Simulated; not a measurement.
# Na6S12Sb6, r2SCAN: a self-consistent calculation at fixed positions

Program: an electronic-structure code (development build), plane waves with its own PAW datasets. The cell is a slab in vacuum. It was generated, and needn't be a real material.

## Input

Lengths are in Å, energies in eV and positions fractional. Keys for the starting density, mixing and convergence are left out.

```yaml
crystal:
  lattice:
    - [6.015231, 0.0, 0.0]
    - [2.812138, -6.462531, 0.0]
    - [0.0, 0.0, 32.10726179]
  atoms:
    - { symbol: Na, position: [0.451771, 0.620589, 0.31111105] }
    - { symbol: Na, position: [0.644103, 0.228754, 0.48689705] }
    - { symbol: Na, position: [0.77484, 0.872995, 0.64685401] }
    - { symbol: Na, position: [0.751852, 0.942356, 0.35870911] }
    - { symbol: Na, position: [0.929656, 0.592945, 0.53178434] }
    - { symbol: Na, position: [0.074936, 0.130559, 0.69750191] }
    - { symbol: S, position: [0.870198, 0.613115, 0.30341882] }
    - { symbol: S, position: [0.098611, 0.222052, 0.46863499] }
    - { symbol: S, position: [0.321262, 0.852261, 0.63289707] }
    - { symbol: S, position: [0.274383, 0.010974, 0.37497552] }
    - { symbol: S, position: [0.448566, 0.576472, 0.53393149] }
    - { symbol: S, position: [0.644775, 0.178833, 0.70793737] }
    - { symbol: Sb, position: [0.153908, 0.182934, 0.26473762] }
    - { symbol: Sb, position: [0.276512, 0.838719, 0.4454086] }
    - { symbol: Sb, position: [0.496947, 0.424872, 0.60332301] }
    - { symbol: Sb, position: [0.060909, 0.355209, 0.40251786] }
    - { symbol: Sb, position: [0.216168, 0.956831, 0.56208976] }
    - { symbol: Sb, position: [0.488975, 0.53643, 0.73526238] }
    - { symbol: S, position: [0.658586, 0.203564, 0.2726553] }
    - { symbol: S, position: [0.979564, 0.810626, 0.44583694] }
    - { symbol: S, position: [0.071391, 0.398246, 0.62120722] }
    - { symbol: S, position: [0.525503, 0.399436, 0.39939047] }
    - { symbol: S, position: [0.643239, 0.020134, 0.5641332] }
    - { symbol: S, position: [0.850306, 0.583477, 0.72912212] }
kpoints:
  mp_grid: { grid: [3, 3, 1], shift: [0.5, 0.0, 0.0] }
magnetization:
  spin_polarized: false
scf:
  occupations: { method: fermi_dirac }
  lower_state_search: "off"
hamiltonian:
  pseudopotentials: { kind: paw }
  xc: r2scan
efield:
  axis: 3
  dipole_correction: true
  amplitude: -0.053
basis:
  ecutwfc: 500
```

## Result

- Free energy: -58802.9476 eV per cell, -2450.1228 eV per atom (its zero depends on the PAW datasets)
- Energy extrapolated to zero smearing: -58802.8743 eV per cell
- Valence electrons: 216
- k-points at the start of the run: 5
- Spin: not polarised

Electrons near each atom are the smooth valence density's integral over a sphere (radii in Å: Na 1.40, S 1.32, Sb 1.40). The spheres may overlap, only waves up to 11 Å⁻¹ are summed, and the values aren't ionic charges.

| Atom | Electrons |
|---|---|
| Na 1 | 8.24 |
| Na 2 | 8.25 |
| Na 3 | 8.21 |
| Na 4 | 8.19 |
| Na 5 | 8.17 |
| Na 6 | 8.27 |
| S 7 | 5.07 |
| S 8 | 5.49 |
| S 9 | 5.31 |
| S 10 | 5.37 |
| S 11 | 5.36 |
| S 12 | 5.26 |
| Sb 13 | 12.62 |
| Sb 14 | 13.69 |
| Sb 15 | 12.85 |
| Sb 16 | 13.01 |
| Sb 17 | 12.88 |
| Sb 18 | 12.98 |
| S 19 | 5.02 |
| S 20 | 6.01 |
| S 21 | 5.13 |
| S 22 | 5.13 |
| S 23 | 5.20 |
| S 24 | 5.24 |

Long-wave Fourier components of the smooth valence density, as the integral over the cell of the density times exp(-iG·r), in electrons:

| h k l | d, Å | Re | Im |
|---|---|---|---|
| 0 0 1 | 32.107 | -135 | 3.88 |
| 0 0 2 | 16.054 | 0.98 | -2.59 |
| 0 0 3 | 10.702 | 32.6 | -0.98 |
| 0 0 4 | 8.027 | 8.18 | 1.46 |
| 0 1 0 | 6.463 | -1.82 | -10.4 |
| 0 0 5 | 6.421 | -7.36 | 0.12 |
| 0 1 1 | 6.335 | -14.9 | -11.2 |
| 0 1 -1 | 6.335 | 5.04 | 11.1 |
| 0 1 2 | 5.995 | 12.5 | 11.5 |
| 0 1 -2 | 5.995 | 9.21 | 12.2 |
| 0 1 3 | 5.532 | 2.40 | 5.68 |
| 0 1 -3 | 5.532 | -5.09 | -12.0 |
| 1 0 0 | 5.516 | -4.15 | -15.1 |
| 1 0 1 | 5.436 | -10.7 | -0.95 |

This state isn't known to be the ground state.
